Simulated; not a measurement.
# TaCuN2, r2SCAN with spin-orbit coupling: a self-consistent calculation at fixed positions

Program: an electronic-structure code (development build), plane waves with its own PAW datasets. The cell is strained, with displaced atoms. It was generated, and needn't be a real material.

## Input

Lengths are in Å, energies in eV and positions fractional. Keys for the starting density, mixing and convergence are left out.

```yaml
crystal:
  lattice:
    - [3.13191, 0.001594, -0.007507]
    - [-1.564574, 2.710244, 0.00628]
    - [-0.014834, -1.801949, 5.827298]
  atoms:
    - { symbol: Ta, position: [0.493453, 0.999239, 0.500128] }
    - { symbol: Cu, position: [0.990267, 0.99438, 0.000653], spin: 1, spin_axis: [-0.00243, -0.29542, 0.95536] }
    - { symbol: "N", position: [0.122106, 0.244427, 0.35278] }
    - { symbol: "N", position: [0.888047, 0.762157, 0.639087] }
kpoints:
  mp_grid: { grid: [7, 7, 3], shift: [0.0, 0.0, 0.0] }
magnetization:
  noncollinear: true
  spin_orbit: true
scf:
  occupations: { method: cold, width: 0.0117 }
hamiltonian:
  pseudopotentials: { kind: paw_fr }
  xc: r2scan
basis:
  ecutwfc: 500
```

## Result

- Free energy: -17320.7969 eV per cell, -4330.1992 eV per atom (its zero depends on the PAW datasets)
- Energy extrapolated to zero smearing: -17320.7969 eV per cell
- Valence electrons: 42
- k-points at the start of the run: 147
- Spin: spinor wavefunctions, with every site's spin moment under 0.01 μB

Electrons near each atom are the smooth valence density's integral over a sphere (radii in Å: Ta 1.40, Cu 1.40, N 1.02). The spheres may overlap, only waves up to 11 Å⁻¹ are summed, and the values aren't ionic charges.

| Atom | Electrons |
|---|---|
| Ta 1 | 12.20 |
| Cu 2 | 18.36 |
| N 3 | 5.24 |
| N 4 | 5.27 |

Long-wave Fourier components of the smooth valence density, as its integral over the cell times exp(-iG·r), in electrons:

| h k l | d, Å | Re | Im |
|---|---|---|---|
| 0 0 1 | 5.829 | 1.33 | -0.22 |
| 0 0 2 | 2.914 | 19.1 | -0.21 |
| 1 -1 0 | 2.681 | 12.7 | 0.09 |
| 1 0 0 | 2.680 | 12.9 | 0.45 |
| 0 1 -1 | 2.678 | 12.9 | 0.28 |
| 1 0 -1 | 2.594 | 19.3 | 1.08 |
| 0 1 0 | 2.591 | 19.2 | 0.50 |
| 1 -1 1 | 2.586 | 19.5 | 0.50 |
| 1 -1 -1 | 2.309 | 11.9 | 0.75 |
| 0 1 -2 | 2.302 | 11.9 | 0.96 |
| 1 0 1 | 2.302 | 11.9 | 0.95 |
| 1 0 -2 | 2.147 | 4.05 | 1.00 |
| 0 1 1 | 2.145 | 4.09 | 0.34 |
| 1 -1 2 | 2.137 | 3.96 | -0.09 |

This state isn't known to be the ground state.
